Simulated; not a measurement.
# NdB6Dy2Pt6, r2SCAN: a self-consistent calculation at fixed positions

Program: an electronic-structure code (development build), plane waves with its own PAW datasets. The cell is a stack of two films. It was generated, and needn't be a real material.

## Input

Lengths are in Å, energies in eV and positions fractional. Keys for the starting density, mixing and convergence are left out.

```yaml
crystal:
  lattice:
    - [4.121919, -0.043804, 0.057382]
    - [0.043804, -3.988429, 0.021028]
    - [0.187808, -0.068824, 13.764788]
  atoms:
    - { symbol: Nd, position: [0.780248, 0.184899, 0.198456] }
    - { symbol: B, position: [0.984471, 0.714642, 0.051991] }
    - { symbol: B, position: [0.26867, 0.644607, 0.259433] }
    - { symbol: B, position: [0.582648, 0.667151, 0.050715] }
    - { symbol: B, position: [0.306492, 0.684237, 0.130089] }
    - { symbol: B, position: [0.296543, 0.36383, 0.052998] }
    - { symbol: B, position: [0.283903, 0.977808, 0.04796] }
    - { symbol: Dy, position: [0.257205, 0.783135, 0.436052] }
    - { symbol: Dy, position: [0.235819, 0.800296, 0.737779] }
    - { symbol: Pt, position: [0.749395, 0.787011, 0.590802] }
    - { symbol: Pt, position: [0.723993, 0.792334, 0.891306] }
    - { symbol: Pt, position: [0.262747, 0.330186, 0.572206] }
    - { symbol: Pt, position: [0.198217, 0.315708, 0.887328] }
    - { symbol: Pt, position: [0.779254, 0.256299, 0.41198] }
    - { symbol: Pt, position: [0.683962, 0.339135, 0.739092] }
kpoints:
  mp_grid: { grid: [5, 5, 2], shift: [0.5, 0.5, 0.0] }
magnetization:
  spin_polarized: false
scf:
  occupations: { method: fermi_dirac }
  lower_state_search: standard
hamiltonian:
  pseudopotentials: { kind: paw }
  xc: r2scan
basis:
  ecutwfc: 500
```

## Result

- Free energy: -104732.9115 eV per cell, -6982.1941 eV per atom (its zero depends on the PAW datasets)
- Energy extrapolated to zero smearing: -104732.4563 eV per cell
- Valence electrons: 180
- k-points at the start of the run: 26
- Spin: not polarised

Electrons near each atom are the smooth valence density's integral over a sphere (radii in Å: Nd 1.40, B 1.15, Dy 1.40, Pt 1.40). The spheres may overlap, only waves up to 11 Å⁻¹ are summed, and the values aren't ionic charges.

| Atom | Electrons |
|---|---|
| Nd 1 | 11.46 |
| B 2 | 3.38 |
| B 3 | 2.55 |
| B 4 | 3.66 |
| B 5 | 3.84 |
| B 6 | 3.56 |
| B 7 | 3.73 |
| Dy 8 | 18.06 |
| Dy 9 | 18.10 |
| Pt 10 | 17.03 |
| Pt 11 | 16.96 |
| Pt 12 | 17.06 |
| Pt 13 | 16.97 |
| Pt 14 | 16.98 |
| Pt 15 | 17.09 |

Long-wave Fourier components of the smooth valence density, as its integral over the cell times exp(-iG·r), in electrons:

| h k l | d, Å | Re | Im |
|---|---|---|---|
| 0 0 1 | 13.760 | -22.1 | 38.4 |
| 0 0 2 | 6.880 | 4.68 | 11.3 |
| 0 0 3 | 4.587 | -17.2 | -6.46 |
| 1 0 0 | 4.120 | -1.35 | -1.57 |
| 0 1 0 | 3.988 | -4.44 | 3.72 |
| 1 0 1 | 3.977 | 6.97 | -1.56 |
| 1 0 -1 | 3.917 | -5.48 | 8.04 |
| 0 1 1 | 3.840 | -10.5 | -8.20 |
| 0 1 -1 | 3.820 | 9.61 | 5.61 |
| 1 0 2 | 3.578 | 3.98 | -4.77 |
| 1 0 -2 | 3.493 | 0.89 | -14.4 |
| 0 1 2 | 3.465 | 1.77 | 7.46 |
| 0 0 4 | 3.440 | -12.8 | 18.9 |
| 0 1 -2 | 3.435 | -2.45 | 4.51 |

This state isn't known to be the ground state.
